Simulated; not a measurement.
# Pb3Tb, a composed functional: a self-consistent calculation at fixed positions

Program: an electronic-structure code (development build), plane waves with its own PAW datasets. The cell is a known structure type with other elements put in, at an estimated volume. It was generated, and needn't be a real material.

## Input

Lengths are in Å, energies in eV and positions fractional. Keys for the starting density, mixing and convergence are left out.

```yaml
crystal:
  lattice:
    - [4.786506, 0.0, 0.0]
    - [0.0, 4.786506, 0.0]
    - [0.0, 0.0, 4.786506]
  atoms:
    - { symbol: Pb, position: [0.0, 0.5, 0.5] }
    - { symbol: Pb, position: [0.5, 0.0, 0.5] }
    - { symbol: Pb, position: [0.5, 0.5, 0.0] }
    - { symbol: Tb, position: [0.0, 0.0, 0.0] }
kpoints:
  mp_grid: { grid: [2, 2, 2], shift: [0, 0, 0] }
magnetization:
  spin_polarized: false
scf:
  occupations: { method: cold, width: 0.0977 }
hamiltonian:
  pseudopotentials: { kind: paw }
  xc:
    exchange: pbe
    correlation: pbe
    exx: { coeff: 0.303, omega: 0.148 }
basis:
  ecutwfc: 420
```

## Result

The hybrid ran on the mesh above. Its free energy and density were then corrected to a 4×4×4 mesh, by adding the change that a PBE run showed between the two meshes.

- Free energy: -45672.3452 eV per cell, -11418.0863 eV per atom (its zero depends on the PAW datasets)
- Valence electrons: 61
- Spin: not polarised

Electrons near each atom are the smooth valence density's integral over a sphere (radii in Å: Pb 1.40, Tb 1.40). The spheres may overlap, only waves up to 11 Å⁻¹ are summed, and the values aren't ionic charges.

| Atom | Electrons |
|---|---|
| Pb 1 | 12.06 |
| Pb 2 | 12.09 |
| Pb 3 | 12.11 |
| Tb 4 | 16.64 |

Long-wave Fourier components of the smooth valence density, as its integral over the cell times exp(-iG·r), in electrons:

| h k l | d, Å | Re | Im |
|---|---|---|---|
| 0 0 1 | 4.787 | 4.40 | 0.00 |
| 0 1 0 | 4.787 | 4.36 | 0.00 |
| 1 0 0 | 4.787 | 4.38 | 0.00 |
| 0 1 1 | 3.385 | 3.92 | 0.00 |
| 0 1 -1 | 3.385 | 3.92 | 0.00 |
| 1 0 1 | 3.385 | 4.00 | 0.00 |
| 1 0 -1 | 3.385 | 4.00 | 0.00 |
| 1 1 0 | 3.385 | 4.04 | 0.00 |
| 1 -1 0 | 3.385 | 4.04 | 0.00 |
| 1 1 1 | 2.764 | 31.2 | 0.00 |
| 1 1 -1 | 2.764 | 31.2 | 0.00 |
| 1 -1 1 | 2.764 | 31.2 | 0.00 |
| 1 -1 -1 | 2.764 | 31.2 | 0.00 |
| 0 0 2 | 2.393 | 26.4 | 0.00 |

A later search on this cell and these settings reached a lower state, so the state above isn't the ground state.
